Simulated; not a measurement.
# Pr2Cd2S4O2, PBE: a self-consistent calculation at fixed positions

Program: an electronic-structure code (development build), plane waves with its own PAW datasets. The cell is a known structure type with other elements put in, then strained and with its atoms displaced. It was generated, and needn't be a real material.

## Input

Lengths are in Å, energies in eV and positions fractional. Keys for the starting density, mixing and convergence are left out.

```yaml
crystal:
  lattice:
    - [4.204697, -0.055991, 0.037883]
    - [-0.056011, 3.987845, 0.061961]
    - [0.120805, 0.197517, 12.788621]
  atoms:
    - { symbol: Pr, position: [0.254573, 0.203372, 0.108502] }
    - { symbol: Pr, position: [0.749874, 0.686838, 0.887314] }
    - { symbol: Cd, position: [0.284214, 0.235622, 0.619982] }
    - { symbol: Cd, position: [0.766885, 0.749682, 0.400311] }
    - { symbol: S, position: [0.279476, 0.279117, 0.39555] }
    - { symbol: S, position: [0.725154, 0.734277, 0.588068] }
    - { symbol: S, position: [0.202156, 0.300859, 0.783274] }
    - { symbol: S, position: [0.751243, 0.814309, 0.19423] }
    - { symbol: O, position: [0.786218, 0.298614, 0.997624] }
    - { symbol: O, position: [0.187367, 0.709952, 0.996148] }
kpoints:
  mp_grid: { grid: [4, 5, 2], shift: [0.5, 0.0, 0.5] }
magnetization:
  spin_polarized: false
scf:
  occupations: { method: fermi_dirac }
  lower_state_search: "off"
hamiltonian:
  pseudopotentials: { kind: paw }
  xc: pbe
basis:
  ecutwfc: 420
```

## Result

- Free energy: -35129.6028 eV per cell, -3512.9603 eV per atom (its zero depends on the PAW datasets)
- Energy extrapolated to zero smearing: -35129.1859 eV per cell
- Valence electrons: 102
- k-points at the start of the run: 20
- Spin: not polarised

Electrons near each atom are the smooth valence density's integral over a sphere (radii in Å: Pr 1.40, Cd 1.40, S 1.32, O 0.95). The spheres may overlap, only waves up to 11 Å⁻¹ are summed, and the values aren't ionic charges.

| Atom | Electrons |
|---|---|
| Pr 1 | 10.27 |
| Pr 2 | 10.44 |
| Cd 3 | 18.85 |
| Cd 4 | 18.65 |
| S 5 | 5.13 |
| S 6 | 5.25 |
| S 7 | 5.51 |
| S 8 | 5.27 |
| O 9 | 5.63 |
| O 10 | 5.58 |

Long-wave Fourier components of the smooth valence density, as its integral over the cell times exp(-iG·r), in electrons:

| h k l | d, Å | Re | Im |
|---|---|---|---|
| 0 0 1 | 12.782 | -5.61 | 2.12 |
| 0 0 2 | 6.391 | 17.0 | -1.15 |
| 0 0 3 | 4.261 | 13.7 | -3.58 |
| 1 0 0 | 4.203 | 1.15 | 0.74 |
| 1 0 1 | 4.015 | 18.2 | -2.84 |
| 0 1 0 | 3.985 | -2.99 | -0.18 |
| 1 0 -1 | 3.970 | -7.39 | 0.80 |
| 0 1 1 | 3.839 | 9.88 | -5.99 |
| 0 1 -1 | 3.771 | -16.2 | 3.24 |
| 1 0 2 | 3.543 | -30.1 | 9.85 |
| 1 0 -2 | 3.481 | 33.6 | -0.59 |
| 0 1 2 | 3.430 | -34.3 | -2.85 |
| 0 1 -2 | 3.335 | 28.0 | 11.7 |
| 0 0 4 | 3.196 | -28.9 | 6.50 |

This state isn't known to be the ground state.
